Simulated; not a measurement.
# Sb2Na2Ti2O, PBE +U: a self-consistent calculation at fixed positions

Program: an electronic-structure code (development build), plane waves with its own PAW datasets. The cell is strained, with displaced atoms. It was generated, and needn't be a real material.

## Input

Lengths are in Å, energies in eV and positions fractional. Keys for the starting density, mixing and convergence are left out.

```yaml
crystal:
  lattice:
    - [0.023088, 4.270694, -0.013074]
    - [4.189312, 0.023088, 0.025556]
    - [2.05525, 2.172956, -8.668868]
  atoms:
    - { symbol: Sb, position: [0.123534, 0.104981, 0.752493] }
    - { symbol: Sb, position: [0.879204, 0.898657, 0.244902] }
    - { symbol: Na, position: [0.314185, 0.315209, 0.367619] }
    - { symbol: Na, position: [0.696683, 0.686661, 0.631106] }
    - { symbol: Ti, position: [0.514324, 0.016361, 0.990288] }
    - { symbol: Ti, position: [0.029884, 0.491812, 0.997376] }
    - { symbol: O, position: [0.499674, 0.494215, 0.99773] }
  symmetry: { detect: false, time_reversal: true }
kpoints:
  mp_grid: { grid: [4, 5, 2], shift: [0.0, 0.5, 0.5] }
magnetization:
  spin_polarized: true
scf:
  occupations: { method: fermi_dirac }
  lower_state_search: "off"
hamiltonian:
  pseudopotentials: { kind: paw }
  xc: pbe
  hubbard:
    projectors: all-electron-ortho-atomic
    sites:
      - { species: Ti, l: d, u_eff: 5.85 }
      - { species: O, l: p, u_eff: 5.74 }
total_charge: -2
basis:
  ecutwfc: 420
```

## Result

- Free energy: -21487.0249 eV per cell, -3069.5750 eV per atom (its zero depends on the PAW datasets)
- Energy extrapolated to zero smearing: -21487.0234 eV per cell
- Valence electrons: 80
- k-points at the start of the run: 20
- Spin: collinear
- Total spin moment of the cell: about 0.0 μB

Electrons near each atom are the smooth valence density's integral over a sphere (radii in Å: Sb 1.40, Na 1.40, Ti 1.40, O 0.95). The spheres may overlap, only waves up to 11 Å⁻¹ are summed, and the values aren't ionic charges. The spin moments are the program's own, from other spheres that don't overlap.

| Atom | Electrons | Spin moment, μB |
|---|---|---|
| Sb 1 | 13.47 | 0.00 |
| Sb 2 | 13.44 | 0.00 |
| Na 3 | 8.34 | 0.00 |
| Na 4 | 8.34 | 0.00 |
| Ti 5 | 11.04 | -1.24 |
| Ti 6 | 11.03 | 1.23 |
| O 7 | 5.90 | 0.00 |

Long-wave Fourier components of the smooth valence density, as its integral over the cell times exp(-iG·r), in electrons:

| h k l | d, Å | Re | Im |
|---|---|---|---|
| 0 0 1 | 8.675 | 17.3 | 0.89 |
| 0 0 2 | 4.337 | -0.76 | 1.19 |
| 1 0 1 | 4.153 | 4.07 | -1.17 |
| 1 0 0 | 4.141 | 5.46 | -0.85 |
| 0 1 0 | 4.083 | 6.72 | -1.74 |
| 0 1 1 | 4.061 | 2.55 | -1.28 |
| 1 0 2 | 3.446 | -5.34 | -2.12 |
| 1 0 -1 | 3.425 | -5.50 | -0.64 |
| 0 1 -1 | 3.412 | -3.49 | -1.62 |
| 0 1 2 | 3.373 | -6.76 | -0.88 |
| 1 1 1 | 3.007 | 21.0 | 1.41 |
| 1 -1 0 | 2.974 | 21.0 | 1.16 |
| 0 0 3 | 2.892 | 27.9 | 1.96 |
| 1 1 0 | 2.845 | -16.0 | 2.80 |

This state isn't known to be the ground state.
